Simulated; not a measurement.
# Er2As4Cu2, PBE: a self-consistent calculation at fixed positions

Program: an electronic-structure code (development build), plane waves with its own PAW datasets. The cell matches entry 8100827 of the Crystallography Open Database, at 1.022 times its volume per atom.

## Input

Lengths are in Å, energies in eV and positions fractional. Keys for the starting density, mixing and convergence are left out.

```yaml
crystal:
  lattice:
    - [3.8933, 0.0, 0.0]
    - [0.0, 3.8933, 0.0]
    - [0.0, 0.0, 9.87377]
  atoms:
    - { symbol: Er, position: [0.25, 0.25, 0.23673] }
    - { symbol: Er, position: [0.75, 0.75, 0.76327] }
    - { symbol: As, position: [0.75, 0.25, 0.0] }
    - { symbol: As, position: [0.25, 0.75, 0.0] }
    - { symbol: As, position: [0.75, 0.75, 0.33681] }
    - { symbol: As, position: [0.25, 0.25, 0.66319] }
    - { symbol: Cu, position: [0.75, 0.25, 0.5] }
    - { symbol: Cu, position: [0.25, 0.75, 0.5] }
kpoints:
  mp_grid: { grid: [5, 5, 2], shift: [0.0, 0.0, 0.0] }
magnetization:
  spin_polarized: false
scf:
  occupations: { method: fermi_dirac }
  lower_state_search: "off"
hamiltonian:
  pseudopotentials: { kind: paw }
  xc: pbe
basis:
  ecutwfc: 420
```

## Result

- Free energy: -56852.9111 eV per cell, -7106.6139 eV per atom (its zero depends on the PAW datasets)
- Energy extrapolated to zero smearing: -56852.3818 eV per cell
- Valence electrons: 142
- k-points at the start of the run: 12
- Spin: not polarised

Electrons near each atom are the smooth valence density's integral over a sphere (radii in Å: Er 1.40, As 1.40, Cu 1.40). The spheres may overlap, only waves up to 11 Å⁻¹ are summed, and the values aren't ionic charges.

| Atom | Electrons |
|---|---|
| Er 1 | 20.02 |
| Er 2 | 20.02 |
| As 3 | 14.01 |
| As 4 | 14.01 |
| As 5 | 14.28 |
| As 6 | 14.28 |
| Cu 7 | 18.64 |
| Cu 8 | 18.64 |

Long-wave Fourier components of the smooth valence density, as its integral over the cell times exp(-iG·r), in electrons:

| h k l | d, Å | Re | Im |
|---|---|---|---|
| 0 0 1 | 9.874 | -19.6 | 0.00 |
| 0 0 2 | 4.937 | 11.4 | 0.00 |
| 0 1 1 | 3.622 | -13.0 | 0.00 |
| 0 1 -1 | 3.622 | 13.0 | 0.00 |
| 1 0 1 | 3.622 | -13.0 | 0.00 |
| 1 0 -1 | 3.622 | 13.0 | 0.00 |
| 0 0 3 | 3.291 | 4.51 | 0.00 |
| 0 1 2 | 3.057 | -23.0 | 0.00 |
| 0 1 -2 | 3.057 | 23.0 | 0.00 |
| 1 0 2 | 3.057 | -23.0 | 0.00 |
| 1 0 -2 | 3.057 | 23.0 | 0.00 |
| 1 1 0 | 2.753 | 0.59 | 0.00 |
| 1 -1 0 | 2.753 | -0.59 | 0.00 |
| 1 1 1 | 2.652 | -1.63 | 0.00 |

This state isn't known to be the ground state.
